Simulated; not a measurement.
# B4Mo4Se4, r2SCAN: a self-consistent calculation at fixed positions

Program: an electronic-structure code (development build), plane waves with its own PAW datasets. The cell is a known structure type with other elements put in, at an estimated volume. It was generated, and needn't be a real material.

## Input

Lengths are in Å, energies in eV and positions fractional. Keys for the starting density, mixing and convergence are left out.

```yaml
crystal:
  lattice:
    - [6.532447, 0.0, 0.0]
    - [0.0, 3.682501, 0.0]
    - [0.0, 0.0, 7.531513]
  atoms:
    - { symbol: B, position: [0.77, 0.25, 0.59] }
    - { symbol: B, position: [0.73, 0.75, 0.09] }
    - { symbol: B, position: [0.27, 0.25, 0.91] }
    - { symbol: B, position: [0.23, 0.75, 0.41] }
    - { symbol: Mo, position: [0.022, 0.25, 0.174] }
    - { symbol: Mo, position: [0.478, 0.75, 0.674] }
    - { symbol: Mo, position: [0.522, 0.25, 0.326] }
    - { symbol: Mo, position: [0.978, 0.75, 0.826] }
    - { symbol: Se, position: [0.148, 0.25, 0.566] }
    - { symbol: Se, position: [0.352, 0.75, 0.066] }
    - { symbol: Se, position: [0.648, 0.25, 0.934] }
    - { symbol: Se, position: [0.852, 0.75, 0.434] }
kpoints:
  mp_grid: { grid: [3, 5, 3], shift: [0.5, 0.0, 0.5] }
magnetization:
  spin_polarized: false
scf:
  occupations: { method: fermi_dirac }
  lower_state_search: "off"
hamiltonian:
  pseudopotentials: { kind: paw }
  xc: r2scan
basis:
  ecutwfc: 500
```

## Result

- Free energy: -42392.3089 eV per cell, -3532.6924 eV per atom (its zero depends on the PAW datasets)
- Energy extrapolated to zero smearing: -42392.1446 eV per cell
- Valence electrons: 132
- k-points at the start of the run: 12
- Spin: not polarised

Electrons near each atom are the smooth valence density's integral over a sphere (radii in Å: B 1.15, Mo 1.40, Se 1.40). The spheres may overlap, only waves up to 11 Å⁻¹ are summed, and the values aren't ionic charges.

| Atom | Electrons |
|---|---|
| B 1 | 2.53 |
| B 2 | 2.53 |
| B 3 | 2.53 |
| B 4 | 2.53 |
| Mo 5 | 12.29 |
| Mo 6 | 12.29 |
| Mo 7 | 12.29 |
| Mo 8 | 12.29 |
| Se 9 | 15.17 |
| Se 10 | 15.17 |
| Se 11 | 15.17 |
| Se 12 | 15.17 |

Long-wave Fourier components of the smooth valence density, as its integral over the cell times exp(-iG·r), in electrons:

| h k l | d, Å | Re | Im |
|---|---|---|---|
| 1 0 1 | 4.935 | -10.5 | 0.00 |
| 1 0 -1 | 4.935 | -10.5 | 0.00 |
| 0 0 2 | 3.766 | 14.5 | 0.00 |
| 0 1 1 | 3.308 | -8.17 | 0.00 |
| 0 1 -1 | 3.308 | 8.17 | 0.00 |
| 2 0 0 | 3.266 | 13.3 | 0.00 |
| 1 0 2 | 3.263 | -25.2 | 0.00 |
| 1 0 -2 | 3.263 | 25.2 | 0.00 |
| 2 0 1 | 2.997 | 8.66 | 0.00 |
| 2 0 -1 | 2.997 | -8.66 | 0.00 |
| 1 1 1 | 2.951 | 25.2 | 0.00 |
| 1 1 -1 | 2.951 | 25.2 | 0.00 |
| 1 -1 1 | 2.951 | -25.2 | 0.00 |
| 1 -1 -1 | 2.951 | -25.2 | 0.00 |

This state isn't known to be the ground state.
